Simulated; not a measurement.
# Mo2C3Er2, PBE +U: a self-consistent calculation at fixed positions

Program: an electronic-structure code (development build), plane waves with its own PAW datasets. The cell matches entry 1521829 of the Crystallography Open Database, at 0.964 times its volume per atom.

## Input

Lengths are in Å, energies in eV and positions fractional. Keys for the starting density, mixing and convergence are left out.

```yaml
crystal:
  lattice:
    - [5.70870479, 1.63413465, 0.0]
    - [5.70870479, -1.63413465, 0.0]
    - [2.02082915, 0.0, -5.18849604]
  atoms:
    - { symbol: Mo, position: [0.1516, 0.1516, 0.6722], spin: 2.0 }
    - { symbol: Mo, position: [0.8484, 0.8484, 0.3278], spin: 2.0 }
    - { symbol: C, position: [0.0, 0.0, 0.0] }
    - { symbol: Er, position: [0.3896, 0.3896, 0.8278], spin: 3.0 }
    - { symbol: Er, position: [0.6104, 0.6104, 0.1722], spin: 3.0 }
    - { symbol: C, position: [0.7511, 0.7511, 0.7382] }
    - { symbol: C, position: [0.2489, 0.2489, 0.2618] }
kpoints:
  mp_grid: { grid: [6, 6, 4], shift: [0.5, 0.5, 0.5] }
magnetization:
  spin_polarized: true
scf:
  occupations: { method: fermi_dirac, width: 0.0126 }
hamiltonian:
  pseudopotentials: { kind: paw }
  xc: pbe
  hubbard:
    projectors: all-electron-ortho-atomic
    sites:
      - { species: Er, l: f, u_eff: 4.57 }
      - { species: Mo, l: d, u_eff: 3.98 }
basis:
  ecutwfc: 420
```

## Result

- Free energy: -34830.4525 eV per cell, -4975.7789 eV per atom (its zero depends on the PAW datasets)
- Energy extrapolated to zero smearing: -34830.4522 eV per cell
- Valence electrons: 84
- k-points at the start of the run: 72 (the crystal's symmetry wasn't imposed)
- Spin: collinear
- Total spin moment of the cell: about 6.0 μB

Electrons near each atom are the smooth valence density's integral over a sphere (radii in Å: Mo 1.40, C 1.06, Er 1.40). The spheres may overlap, only waves up to 11 Å⁻¹ are summed, and the values aren't ionic charges. The spin moments are the program's own, from other spheres that don't overlap.

| Atom | Electrons | Spin moment, μB |
|---|---|---|
| Mo 1 | 13.12 | -0.04 |
| Mo 2 | 13.12 | -0.04 |
| C 3 | 4.01 | -0.01 |
| Er 4 | 20.12 | 2.98 |
| Er 5 | 20.12 | 2.98 |
| C 6 | 3.98 | 0.00 |
| C 7 | 3.98 | 0.00 |

Long-wave Fourier components of the smooth valence density, as its integral over the cell times exp(-iG·r), in electrons:

| h k l | d, Å | Re | Im |
|---|---|---|---|
| 1 1 0 | 5.319 | -4.01 | 0.00 |
| 0 0 1 | 5.189 | 9.91 | 0.00 |
| 1 1 1 | 4.653 | -3.37 | 0.00 |
| 1 1 -1 | 3.182 | 20.4 | 0.00 |
| 0 1 0 | 3.124 | -10.8 | 0.00 |
| 1 0 0 | 3.124 | -10.8 | 0.00 |
| 2 2 1 | 2.818 | -21.3 | 0.00 |
| 0 1 1 | 2.812 | 9.78 | 0.00 |
| 1 0 1 | 2.812 | 9.77 | 0.00 |
| 1 1 2 | 2.759 | -26.7 | 0.00 |
| 2 2 0 | 2.660 | -28.9 | 0.00 |
| 0 0 2 | 2.594 | -23.6 | 0.00 |
| 0 1 -1 | 2.559 | -30.5 | 0.00 |
| 1 0 -1 | 2.559 | -30.5 | 0.00 |

This state isn't known to be the ground state. An open f shell has many self-consistent states, and a run often ends in a higher one.
